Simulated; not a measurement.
# Sb2O8Li6, a composed functional: a self-consistent calculation at fixed positions

Program: an electronic-structure code (development build), plane waves with its own PAW datasets. The cell is strained, with displaced atoms. It was generated, and needn't be a real material.

## Input

Lengths are in Å, energies in eV and positions fractional. Keys for the starting density, mixing and convergence are left out.

```yaml
crystal:
  lattice:
    - [5.236883, -0.049347, -0.050966]
    - [-0.058302, 6.228251, -0.118921]
    - [-1.735416, -0.079046, 4.93131]
  atoms:
    - { symbol: Sb, position: [0.99712, 0.139644, 0.265766] }
    - { symbol: Sb, position: [0.995578, 0.853714, 0.749699] }
    - { symbol: O, position: [0.203634, 0.111884, 0.994122] }
    - { symbol: O, position: [0.764836, 0.101696, 0.492502] }
    - { symbol: O, position: [0.782633, 0.883288, 0.00333] }
    - { symbol: O, position: [0.216194, 0.898817, 0.505255] }
    - { symbol: O, position: [0.748133, 0.354935, 0.025986] }
    - { symbol: O, position: [0.259474, 0.363323, 0.483485] }
    - { symbol: O, position: [0.238156, 0.632112, 0.981143] }
    - { symbol: O, position: [0.750853, 0.63742, 0.512418] }
    - { symbol: Li, position: [0.990118, 0.620878, 0.238794] }
    - { symbol: Li, position: [0.987055, 0.378895, 0.736095] }
    - { symbol: Li, position: [0.503891, 0.158576, 0.759635] }
    - { symbol: Li, position: [0.504602, 0.858573, 0.247348] }
    - { symbol: Li, position: [0.501472, 0.431409, 0.264146] }
    - { symbol: Li, position: [0.50818, 0.576439, 0.746417] }
kpoints:
  mp_grid: { grid: [4, 3, 4], shift: [0.0, 0.0, 0.0] }
magnetization:
  spin_polarized: false
scf:
  occupations: { method: fermi_dirac, width: 0.1338 }
  lower_state_search: "off"
hamiltonian:
  pseudopotentials: { kind: paw }
  xc: { exchange: { b88: 0.78, rpw86: 0.22 }, correlation: pbe }
basis:
  ecutwfc: 420
```

## Result

- Free energy: -18821.0213 eV per cell, -1176.3138 eV per atom (its zero depends on the PAW datasets)
- Energy extrapolated to zero smearing: -18821.0213 eV per cell
- Valence electrons: 96
- k-points at the start of the run: 26
- Spin: not polarised

Electrons near each atom are the smooth valence density's integral over a sphere (radii in Å: Sb 1.40, O 0.95, Li 1.40). The spheres may overlap, only waves up to 11 Å⁻¹ are summed, and the values aren't ionic charges.

| Atom | Electrons |
|---|---|
| Sb 1 | 13.73 |
| Sb 2 | 13.78 |
| O 3 | 5.71 |
| O 4 | 5.73 |
| O 5 | 5.74 |
| O 6 | 5.73 |
| O 7 | 5.70 |
| O 8 | 5.72 |
| O 9 | 5.69 |
| O 10 | 5.75 |
| Li 11 | 3.15 |
| Li 12 | 3.10 |
| Li 13 | 3.26 |
| Li 14 | 3.12 |
| Li 15 | 3.31 |
| Li 16 | 3.13 |

Long-wave Fourier components of the smooth valence density, as the integral over the cell of the density times exp(-iG·r), in electrons:

| h k l | d, Å | Re | Im |
|---|---|---|---|
| 0 1 0 | 6.224 | 13.3 | 0.09 |
| 1 0 0 | 4.921 | 23.0 | 1.36 |
| 0 0 1 | 4.911 | -1.28 | -0.33 |
| 1 0 -1 | 4.285 | -0.47 | -0.23 |
| 0 1 -1 | 3.930 | 12.8 | 1.08 |
| 1 -1 0 | 3.919 | 14.8 | -0.61 |
| 1 1 0 | 3.804 | 13.5 | 1.42 |
| 0 1 1 | 3.785 | -14.0 | 0.59 |
| 1 1 -1 | 3.541 | 16.0 | 1.18 |
| 1 -1 -1 | 3.518 | -17.8 | -0.38 |
| 0 2 0 | 3.112 | -1.74 | -0.25 |
| 1 0 1 | 3.001 | 1.44 | 0.13 |
| 1 -1 1 | 2.749 | 8.59 | -0.05 |
| 0 2 -1 | 2.676 | 9.54 | 1.26 |

This state isn't known to be the ground state.
